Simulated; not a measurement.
# PdP3La, PBE: a self-consistent calculation at fixed positions

Program: an electronic-structure code (development build), plane waves with its own PAW datasets. The cell is a known structure type with other elements put in, at an estimated volume. It was generated, and needn't be a real material.

## Input

Lengths are in Å, energies in eV and positions fractional. Keys for the starting density, mixing and convergence are left out.

```yaml
crystal:
  lattice:
    - [4.348707, 0.0, 0.0]
    - [0.0, 4.348707, 0.0]
    - [0.0, 0.0, 4.348707]
  atoms:
    - { symbol: Pd, position: [0.0, 0.0, 0.0] }
    - { symbol: P, position: [0.5, 0.0, 0.0] }
    - { symbol: P, position: [0.0, 0.5, 0.0] }
    - { symbol: P, position: [0.0, 0.0, 0.5] }
    - { symbol: La, position: [0.5, 0.5, 0.5] }
kpoints:
  mp_grid: { grid: [4, 4, 4], shift: [0.5, 0.5, 0.5] }
magnetization:
  spin_polarized: false
scf:
  occupations: { method: fermi_dirac }
  lower_state_search: "off"
hamiltonian:
  pseudopotentials: { kind: paw }
  xc: pbe
basis:
  ecutwfc: 420
```

## Result

- Free energy: -15489.2230 eV per cell, -3097.8446 eV per atom (its zero depends on the PAW datasets)
- Energy extrapolated to zero smearing: -15489.1915 eV per cell
- Valence electrons: 44
- k-points at the start of the run: 4
- Spin: not polarised

Electrons near each atom are the smooth valence density's integral over a sphere (radii in Å: Pd 1.40, P 1.39, La 1.40). The spheres may overlap, only waves up to 11 Å⁻¹ are summed, and the values aren't ionic charges.

| Atom | Electrons |
|---|---|
| Pd 1 | 18.62 |
| P 2 | 5.05 |
| P 3 | 5.05 |
| P 4 | 5.05 |
| La 5 | 8.32 |

Long-wave Fourier components of the smooth valence density, as its integral over the cell times exp(-iG·r), in electrons:

| h k l | d, Å | Re | Im |
|---|---|---|---|
| 0 0 1 | 4.349 | 10.9 | 0.00 |
| 0 1 0 | 4.349 | 10.9 | 0.00 |
| 1 0 0 | 4.349 | 10.9 | 0.00 |
| 0 1 1 | 3.075 | 14.0 | 0.00 |
| 0 1 -1 | 3.075 | 14.0 | 0.00 |
| 1 0 1 | 3.075 | 14.0 | 0.00 |
| 1 0 -1 | 3.075 | 14.0 | 0.00 |
| 1 1 0 | 3.075 | 14.0 | 0.00 |
| 1 -1 0 | 3.075 | 14.0 | 0.00 |
| 1 1 1 | 2.511 | 3.85 | 0.00 |
| 1 1 -1 | 2.511 | 3.85 | 0.00 |
| 1 -1 1 | 2.511 | 3.85 | 0.00 |
| 1 -1 -1 | 2.511 | 3.85 | 0.00 |
| 0 0 2 | 2.174 | 12.0 | 0.00 |

This state isn't known to be the ground state.
